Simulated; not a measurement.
# La2Al8Ni2, a composed functional: a self-consistent calculation at fixed positions

Program: an electronic-structure code (development build), plane waves with its own PAW datasets. The cell is a known structure type with other elements put in, then strained and with its atoms displaced. It was generated, and needn't be a real material.

## Input

Lengths are in Å, energies in eV and positions fractional. Keys for the starting density, mixing and convergence are left out.

```yaml
crystal:
  lattice:
    - [7.731576, -0.055115, -0.048244]
    - [-0.029214, 4.104289, -0.016839]
    - [-0.043996, -0.028971, 7.130667]
  atoms:
    - { symbol: La, position: [0.237695, 0.04471, 0.381697] }
    - { symbol: La, position: [0.753358, 0.998784, 0.603906] }
    - { symbol: Al, position: [0.01145, 0.025362, 0.994206] }
    - { symbol: Al, position: [0.492918, 0.999312, 0.011629] }
    - { symbol: Al, position: [0.250501, 0.534752, 0.027354] }
    - { symbol: Al, position: [0.737926, 0.525126, 0.980784] }
    - { symbol: Ni, position: [0.248406, 0.004777, 0.805125] }
    - { symbol: Ni, position: [0.755919, 0.975989, 0.169289] }
    - { symbol: Al, position: [0.066658, 0.520289, 0.731556] }
    - { symbol: Al, position: [0.446236, 0.489049, 0.70821] }
    - { symbol: Al, position: [0.567396, 0.497031, 0.288908] }
    - { symbol: Al, position: [0.940456, 0.502535, 0.297253] }
kpoints:
  mp_grid: { grid: [3, 5, 3], shift: [0.0, 0.0, 0.5] }
magnetization:
  spin_polarized: false
scf:
  occupations: { method: fermi_dirac }
  lower_state_search: "off"
hamiltonian:
  pseudopotentials: { kind: paw }
  xc: { exchange: r2scan, correlation: pbe }
basis:
  ecutwfc: 500
```

## Result

- Free energy: -28545.6541 eV per cell, -2378.8045 eV per atom (its zero depends on the PAW datasets)
- Energy extrapolated to zero smearing: -28545.5534 eV per cell
- Valence electrons: 82
- k-points at the start of the run: 23
- Spin: not polarised

Electrons near each atom are the smooth valence density's integral over a sphere (radii in Å: La 1.40, Al 1.40, Ni 1.38). The spheres may overlap, only waves up to 11 Å⁻¹ are summed, and the values aren't ionic charges.

| Atom | Electrons |
|---|---|
| La 1 | 8.25 |
| La 2 | 8.21 |
| Al 3 | 2.29 |
| Al 4 | 2.28 |
| Al 5 | 2.27 |
| Al 6 | 2.27 |
| Ni 7 | 17.96 |
| Ni 8 | 18.00 |
| Al 9 | 2.16 |
| Al 10 | 2.03 |
| Al 11 | 2.09 |
| Al 12 | 2.08 |

Long-wave Fourier components of the smooth valence density, as its integral over the cell times exp(-iG·r), in electrons:

| h k l | d, Å | Re | Im |
|---|---|---|---|
| 1 0 0 | 7.731 | 1.52 | -0.18 |
| 0 0 1 | 7.130 | 7.37 | 0.38 |
| 1 0 -1 | 5.274 | -22.3 | 2.12 |
| 1 0 1 | 5.209 | 21.8 | 1.07 |
| 0 1 0 | 4.104 | 37.5 | 0.57 |
| 2 0 0 | 3.865 | -38.5 | -0.31 |
| 1 -1 0 | 3.647 | 5.40 | -0.15 |
| 1 1 0 | 3.603 | -2.83 | -0.14 |
| 0 1 -1 | 3.570 | 3.95 | 1.34 |
| 0 0 2 | 3.565 | -17.1 | -2.83 |
| 0 1 1 | 3.544 | 6.64 | 3.04 |
| 2 0 -1 | 3.416 | -5.76 | 1.17 |
| 2 0 1 | 3.380 | -4.48 | -0.07 |
| 1 0 -2 | 3.253 | -29.5 | 3.88 |

This state isn't known to be the ground state.
